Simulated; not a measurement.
# Rb2CsF6V, r2SCAN: a self-consistent calculation at fixed positions

Program: an electronic-structure code (development build), plane waves with its own PAW datasets. The cell is a known structure type with other elements put in, at an estimated volume. It was generated, and needn't be a real material.

## Input

Lengths are in Å, energies in eV and positions fractional. Keys for the starting density, mixing and convergence are left out.

```yaml
crystal:
  lattice:
    - [0.0, 4.470977, 4.470977]
    - [4.470977, 0.0, 4.470977]
    - [4.470977, 4.470977, 0.0]
  atoms:
    - { symbol: Rb, position: [0.25, 0.25, 0.25] }
    - { symbol: Rb, position: [0.75, 0.75, 0.75] }
    - { symbol: Cs, position: [0.5, 0.5, 0.5] }
    - { symbol: F, position: [0.78, 0.22, 0.22] }
    - { symbol: F, position: [0.22, 0.78, 0.22] }
    - { symbol: F, position: [0.22, 0.78, 0.78] }
    - { symbol: F, position: [0.78, 0.22, 0.78] }
    - { symbol: F, position: [0.22, 0.22, 0.78] }
    - { symbol: F, position: [0.78, 0.78, 0.22] }
    - { symbol: V, position: [0.0, 0.0, 0.0] }
kpoints:
  mp_grid: { grid: [4, 4, 4], shift: [0.0, 0.0, 0.0] }
magnetization:
  spin_polarized: false
scf:
  occupations: { method: methfessel_paxton, width: 0.1146 }
  lower_state_search: "off"
hamiltonian:
  pseudopotentials: { kind: paw }
  xc: r2scan
basis:
  ecutwfc: 500
```

## Result

- Free energy: -20028.4777 eV per cell, -2002.8478 eV per atom (its zero depends on the PAW datasets)
- Energy extrapolated to zero smearing: -20028.4605 eV per cell
- Valence electrons: 82
- k-points at the start of the run: 8
- Spin: not polarised

Electrons near each atom are the smooth valence density's integral over a sphere (radii in Å: Rb 1.40, Cs 1.40, F 0.96, V 1.40). The spheres may overlap, only waves up to 11 Å⁻¹ are summed, and the values aren't ionic charges.

| Atom | Electrons |
|---|---|
| Rb 1 | 7.44 |
| Rb 2 | 7.44 |
| Cs 3 | 6.89 |
| F 4 | 6.75 |
| F 5 | 6.75 |
| F 6 | 6.75 |
| F 7 | 6.75 |
| F 8 | 6.75 |
| F 9 | 6.75 |
| V 10 | 12.75 |

Long-wave Fourier components of the smooth valence density, as its integral over the cell times exp(-iG·r), in electrons:

| h k l | d, Å | Re | Im |
|---|---|---|---|
| 0 0 1 | 5.163 | 12.0 | 0.00 |
| 0 1 0 | 5.163 | 12.0 | 0.00 |
| 1 0 0 | 5.163 | 12.0 | 0.00 |
| 1 1 1 | 5.163 | 12.0 | 0.00 |
| 0 1 1 | 4.471 | 17.1 | 0.00 |
| 1 0 1 | 4.471 | 17.1 | 0.00 |
| 1 1 0 | 4.471 | 17.1 | 0.00 |
| 0 1 -1 | 3.162 | 10.9 | 0.00 |
| 1 0 -1 | 3.162 | 10.9 | 0.00 |
| 1 1 2 | 3.162 | 10.9 | 0.00 |
| 1 2 1 | 3.162 | 10.9 | 0.00 |
| 1 -1 0 | 3.162 | 10.9 | 0.00 |
| 2 1 1 | 3.162 | 10.9 | 0.00 |
| 1 1 -1 | 2.696 | 3.55 | 0.00 |

This state isn't known to be the ground state.
